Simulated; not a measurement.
# Mn2Sn2S6, r2SCAN: a self-consistent calculation at fixed positions

Program: an electronic-structure code (development build), plane waves with its own PAW datasets. The cell is a known structure type with other elements put in, then strained and with its atoms displaced. It was generated, and needn't be a real material.

## Input

Lengths are in Å, energies in eV and positions fractional. Keys for the starting density, mixing and convergence are left out.

```yaml
crystal:
  lattice:
    - [-0.014224, -3.589168, 5.066742]
    - [3.00869, -2.00737, -5.062586]
    - [3.644632, 1.891984, 4.965024]
  atoms:
    - { symbol: Mn, position: [0.586789, 0.43713, 0.170659] }
    - { symbol: Mn, position: [0.340428, 0.611942, 0.913185] }
    - { symbol: Sn, position: [0.803955, 0.151253, 0.419823] }
    - { symbol: Sn, position: [0.157107, 0.847179, 0.54386] }
    - { symbol: S, position: [0.047744, 0.535504, 0.744418] }
    - { symbol: S, position: [0.444739, 0.204857, 0.708183] }
    - { symbol: S, position: [0.824833, 0.998845, 0.752626] }
    - { symbol: S, position: [0.006129, 0.483658, 0.303321] }
    - { symbol: S, position: [0.509563, 0.757411, 0.249878] }
    - { symbol: S, position: [0.216132, 0.045034, 0.252764] }
kpoints:
  mp_grid: { grid: [4, 4, 4], shift: [0.5, 0.5, 0.0] }
magnetization:
  spin_polarized: false
scf:
  occupations: { method: cold, width: 0.0831 }
  lower_state_search: "off"
hamiltonian:
  pseudopotentials: { kind: paw }
  xc: r2scan
basis:
  ecutwfc: 500
```

## Result

- Free energy: -25312.8268 eV per cell, -2531.2827 eV per atom (its zero depends on the PAW datasets)
- Energy extrapolated to zero smearing: -25312.8303 eV per cell
- Valence electrons: 94
- k-points at the start of the run: 32
- Spin: not polarised

Electrons near each atom are the smooth valence density's integral over a sphere (radii in Å: Mn 1.40, Sn 1.40, S 1.32). The spheres may overlap, only waves up to 11 Å⁻¹ are summed, and the values aren't ionic charges.

| Atom | Electrons |
|---|---|
| Mn 1 | 14.29 |
| Mn 2 | 14.21 |
| Sn 3 | 12.79 |
| Sn 4 | 13.14 |
| S 5 | 5.44 |
| S 6 | 5.71 |
| S 7 | 5.42 |
| S 8 | 5.95 |
| S 9 | 5.90 |
| S 10 | 5.41 |

Long-wave Fourier components of the smooth valence density, as its integral over the cell times exp(-iG·r), in electrons:

| h k l | d, Å | Re | Im |
|---|---|---|---|
| 0 0 1 | 5.476 | -6.43 | -6.89 |
| 0 1 0 | 5.222 | -7.46 | 2.98 |
| 1 0 0 | 5.184 | -5.03 | -6.27 |
| 1 -1 1 | 5.035 | 5.61 | 3.21 |
| 1 -1 0 | 4.542 | -8.29 | 2.10 |
| 1 0 1 | 4.530 | -6.84 | 1.71 |
| 0 1 -1 | 4.495 | -14.2 | 0.14 |
| 0 1 1 | 3.323 | -29.1 | 8.55 |
| 1 0 -1 | 3.290 | -28.8 | -11.0 |
| 1 -1 2 | 3.209 | -35.8 | -5.19 |
| 1 1 0 | 3.173 | 31.0 | 4.15 |
| 1 -2 1 | 3.108 | 27.2 | 8.58 |
| 2 -1 1 | 3.103 | 24.8 | 11.2 |
| 1 -1 -1 | 2.838 | 15.6 | 11.3 |

This state isn't known to be the ground state.
